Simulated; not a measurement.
# Y2O8In2, a composed functional: a self-consistent calculation at fixed positions

Program: an electronic-structure code (development build), plane waves with its own PAW datasets. The cell is a known structure type with other elements put in, at an estimated volume, with no exact symmetry. It was generated, and needn't be a real material.

## Input

Lengths are in Å, energies in eV and positions fractional. Keys for the starting density, mixing and convergence are left out.

```yaml
crystal:
  lattice:
    - [5.24298231, 0.01664759, 0.00572912]
    - [0.01712783, 5.54304379, 0.06889233]
    - [-0.56269515, 0.06238233, 5.1781343]
  atoms:
    - { symbol: "Y", position: [0.249458, 0.778436, 0.043849] }
    - { symbol: "Y", position: [0.753192, 0.237988, 0.015923] }
    - { symbol: O, position: [0.508601, 0.428059, 0.265475] }
    - { symbol: O, position: [0.004821, 0.427825, 0.727165] }
    - { symbol: O, position: [0.52461, 0.574636, 0.708987] }
    - { symbol: O, position: [0.979717, 0.587391, 0.2557] }
    - { symbol: In, position: [0.239084, 0.27603, 0.474709] }
    - { symbol: In, position: [0.769351, 0.727933, 0.514534] }
    - { symbol: O, position: [0.077384, 0.076212, 0.2398] }
    - { symbol: O, position: [0.437655, 0.074745, 0.74368] }
    - { symbol: O, position: [0.867438, 0.92689, 0.789738] }
    - { symbol: O, position: [0.588751, 0.936784, 0.225924] }
kpoints:
  mp_grid: { grid: [4, 3, 4], shift: [0.0, 0.0, 0.0] }
magnetization:
  spin_polarized: false
scf:
  occupations: { method: fermi_dirac, width: 0.0919 }
  lower_state_search: "off"
hamiltonian:
  pseudopotentials: { kind: paw }
  xc: { exchange: { slater: 0.31, b88: 0.69 }, correlation: lda }
basis:
  ecutwfc: 420
```

## Result

- Free energy: -23482.5069 eV per cell, -1956.8756 eV per atom (its zero depends on the PAW datasets)
- Energy extrapolated to zero smearing: -23482.2800 eV per cell
- Valence electrons: 96
- k-points at the start of the run: 26
- Spin: not polarised

Electrons near each atom are the smooth valence density's integral over a sphere (radii in Å: Y 1.40, O 0.95, In 1.40). The spheres may overlap, only waves up to 11 Å⁻¹ are summed, and the values aren't ionic charges.

| Atom | Electrons |
|---|---|
| Y 1 | 9.04 |
| Y 2 | 9.17 |
| O 3 | 5.63 |
| O 4 | 5.58 |
| O 5 | 5.58 |
| O 6 | 5.69 |
| In 7 | 12.25 |
| In 8 | 12.37 |
| O 9 | 5.85 |
| O 10 | 5.59 |
| O 11 | 5.68 |
| O 12 | 5.70 |

Long-wave Fourier components of the smooth valence density, as its integral over the cell times exp(-iG·r), in electrons:

| h k l | d, Å | Re | Im |
|---|---|---|---|
| 0 1 0 | 5.542 | -0.71 | -0.04 |
| 1 0 0 | 5.213 | 1.04 | 4.02 |
| 0 0 1 | 5.178 | -5.20 | -4.14 |
| 1 0 -1 | 3.888 | 4.53 | 2.72 |
| 0 1 1 | 3.831 | 7.75 | -0.29 |
| 1 1 0 | 3.814 | -10.9 | 0.81 |
| 1 -1 0 | 3.780 | 8.52 | -0.41 |
| 0 1 -1 | 3.737 | 9.46 | 0.75 |
| 1 0 1 | 3.491 | -4.18 | -0.20 |
| 1 -1 -1 | 3.201 | -23.0 | 0.09 |
| 1 1 -1 | 3.165 | 25.5 | 4.01 |
| 1 1 1 | 2.985 | 24.7 | -2.96 |
| 1 -1 1 | 2.924 | -26.5 | 0.91 |
| 0 2 0 | 2.771 | -2.42 | 0.24 |

This state isn't known to be the ground state.
